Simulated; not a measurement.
# Cl2Ce4O6Cd2Ge4Zr2, PBE: a self-consistent calculation at fixed positions

Program: an electronic-structure code (development build), plane waves with its own PAW datasets. The cell is a stack of two films. It was generated, and needn't be a real material.

## Input

Lengths are in Å, energies in eV and positions fractional. Keys for the starting density, mixing and convergence are left out.

```yaml
crystal:
  lattice:
    - [3.914553, -0.038395, -0.041022]
    - [-0.038536, 3.905422, -0.01502]
    - [-0.24551, -0.089562, 23.678573]
  atoms:
    - { symbol: Cl, position: [0.279467, 0.416673, 0.622532] }
    - { symbol: Cl, position: [0.806714, 0.914994, 0.049328] }
    - { symbol: Ce, position: [0.772045, 0.923015, 0.569092] }
    - { symbol: Ce, position: [0.292452, 0.401624, 0.1016] }
    - { symbol: O, position: [0.297256, 0.921996, 0.495846] }
    - { symbol: O, position: [0.766834, 0.393479, 0.497342] }
    - { symbol: O, position: [0.784541, 0.431751, 0.180218] }
    - { symbol: O, position: [0.315279, 0.926399, 0.184652] }
    - { symbol: Ce, position: [0.811133, 0.901877, 0.400796] }
    - { symbol: Ce, position: [0.318569, 0.417591, 0.274706] }
    - { symbol: Cd, position: [0.288306, 0.404398, 0.474254] }
    - { symbol: Cd, position: [0.783551, 0.934878, 0.1967] }
    - { symbol: O, position: [0.302499, 0.423938, 0.39035] }
    - { symbol: O, position: [0.796852, 0.903377, 0.289678] }
    - { symbol: Ge, position: [0.452449, 0.235162, 0.946425] }
    - { symbol: Ge, position: [0.942535, 0.717107, 0.947936] }
    - { symbol: Zr, position: [0.470429, 0.246072, 0.734571] }
    - { symbol: Zr, position: [0.941421, 0.23968, 0.866029] }
    - { symbol: Ge, position: [0.462639, 0.718417, 0.836025] }
    - { symbol: Ge, position: [0.956115, 0.756412, 0.76334] }
kpoints:
  mp_grid: { grid: [5, 5, 1], shift: [0.0, 0.0, 0.5] }
magnetization:
  spin_polarized: false
scf:
  occupations: { method: fermi_dirac }
  lower_state_search: "off"
hamiltonian:
  pseudopotentials: { kind: paw }
  xc: pbe
basis:
  ecutwfc: 420
```

## Result

- Free energy: -73931.5410 eV per cell, -3696.5771 eV per atom (its zero depends on the PAW datasets)
- Energy extrapolated to zero smearing: -73930.8502 eV per cell
- Valence electrons: 218
- k-points at the start of the run: 13
- Spin: not polarised

Electrons near each atom are the smooth valence density's integral over a sphere (radii in Å: Cl 1.28, Ce 1.40, O 0.95, Cd 1.40, Ge 1.40, Zr 1.40). The spheres may overlap, only waves up to 11 Å⁻¹ are summed, and the values aren't ionic charges.

| Atom | Electrons |
|---|---|
| Cl 1 | 6.25 |
| Cl 2 | 6.27 |
| Ce 3 | 9.29 |
| Ce 4 | 9.26 |
| O 5 | 5.73 |
| O 6 | 5.73 |
| O 7 | 5.72 |
| O 8 | 5.75 |
| Ce 9 | 9.25 |
| Ce 10 | 9.23 |
| Cd 11 | 19.76 |
| Cd 12 | 19.77 |
| O 13 | 5.62 |
| O 14 | 5.57 |
| Ge 15 | 12.96 |
| Ge 16 | 12.94 |
| Zr 17 | 9.89 |
| Zr 18 | 10.18 |
| Ge 19 | 13.10 |
| Ge 20 | 13.12 |

Long-wave Fourier components of the smooth valence density, as its integral over the cell times exp(-iG·r), in electrons:

| h k l | d, Å | Re | Im |
|---|---|---|---|
| 0 0 1 | 23.674 | 4.18 | -5.10 |
| 0 0 2 | 11.837 | 1.34 | 18.8 |
| 0 0 3 | 7.891 | -46.6 | 8.25 |
| 0 0 4 | 5.918 | 23.6 | 29.2 |
| 0 0 5 | 4.735 | 6.00 | 10.3 |
| 0 0 6 | 3.946 | -2.59 | 10.5 |
| 1 0 0 | 3.913 | -3.47 | 3.21 |
| 0 1 0 | 3.905 | -0.66 | 3.51 |
| 1 0 -1 | 3.874 | -2.57 | 17.6 |
| 0 1 -1 | 3.858 | 14.0 | 19.7 |
| 1 0 1 | 3.848 | 13.0 | 15.2 |
| 0 1 1 | 3.848 | 7.82 | 0.21 |
| 1 0 -2 | 3.739 | -11.0 | -17.3 |
| 0 1 -2 | 3.717 | -13.7 | -6.47 |

This state isn't known to be the ground state.
